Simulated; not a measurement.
# MgS2K2, r2SCAN: a self-consistent calculation at fixed positions

Program: an electronic-structure code (development build), plane waves with its own PAW datasets. The cell is a known structure type with other elements put in, then strained and with its atoms displaced. It was generated, and needn't be a real material.

## Input

Lengths are in Å, energies in eV and positions fractional. Keys for the starting density, mixing and convergence are left out.

```yaml
crystal:
  lattice:
    - [0.063887, 3.987888, 0.082849]
    - [4.134428, 0.063887, 0.020483]
    - [2.062649, 1.878217, -7.173427]
  atoms:
    - { symbol: Mg, position: [0.017359, 0.987839, 0.985757] }
    - { symbol: S, position: [0.146417, 0.143508, 0.718896] }
    - { symbol: S, position: [0.86584, 0.83727, 0.271102] }
    - { symbol: K, position: [0.349521, 0.306993, 0.334325] }
    - { symbol: K, position: [0.707308, 0.696712, 0.641319] }
kpoints:
  mp_grid: { grid: [5, 5, 3], shift: [0.0, 0.0, 0.5] }
magnetization:
  spin_polarized: false
scf:
  occupations: { method: fermi_dirac }
  lower_state_search: "off"
hamiltonian:
  pseudopotentials: { kind: paw }
  xc: r2scan
basis:
  ecutwfc: 500
```

## Result

- Free energy: -6826.5519 eV per cell, -1365.3104 eV per atom (its zero depends on the PAW datasets)
- Energy extrapolated to zero smearing: -6826.5519 eV per cell
- Valence electrons: 40
- k-points at the start of the run: 38
- Spin: not polarised

Electrons near each atom are the smooth valence density's integral over a sphere (radii in Å: Mg 1.40, S 1.32, K 1.40). The spheres may overlap, only waves up to 11 Å⁻¹ are summed, and the values aren't ionic charges.

| Atom | Electrons |
|---|---|
| Mg 1 | 9.89 |
| S 2 | 5.63 |
| S 3 | 5.56 |
| K 4 | 7.98 |
| K 5 | 7.99 |

Long-wave Fourier components of the smooth valence density, as its integral over the cell times exp(-iG·r), in electrons:

| h k l | d, Å | Re | Im |
|---|---|---|---|
| 0 0 1 | 7.220 | -1.72 | 0.06 |
| 0 1 0 | 3.983 | 8.28 | 0.92 |
| 0 1 1 | 3.964 | 6.34 | 1.36 |
| 1 0 0 | 3.881 | 7.58 | -0.11 |
| 1 0 1 | 3.801 | 6.90 | 0.43 |
| 0 0 2 | 3.610 | -3.82 | 0.28 |
| 0 1 -1 | 3.150 | 12.1 | -1.17 |
| 1 0 -1 | 3.133 | 12.1 | -3.70 |
| 0 1 2 | 3.122 | 12.8 | 2.73 |
| 1 0 2 | 3.009 | 12.6 | 0.15 |
| 1 1 1 | 2.914 | 21.9 | -0.41 |
| 1 -1 0 | 2.825 | 21.1 | -3.33 |
| 1 1 0 | 2.737 | -0.72 | 0.96 |
| 1 1 2 | 2.669 | 2.67 | 1.13 |

This state isn't known to be the ground state.
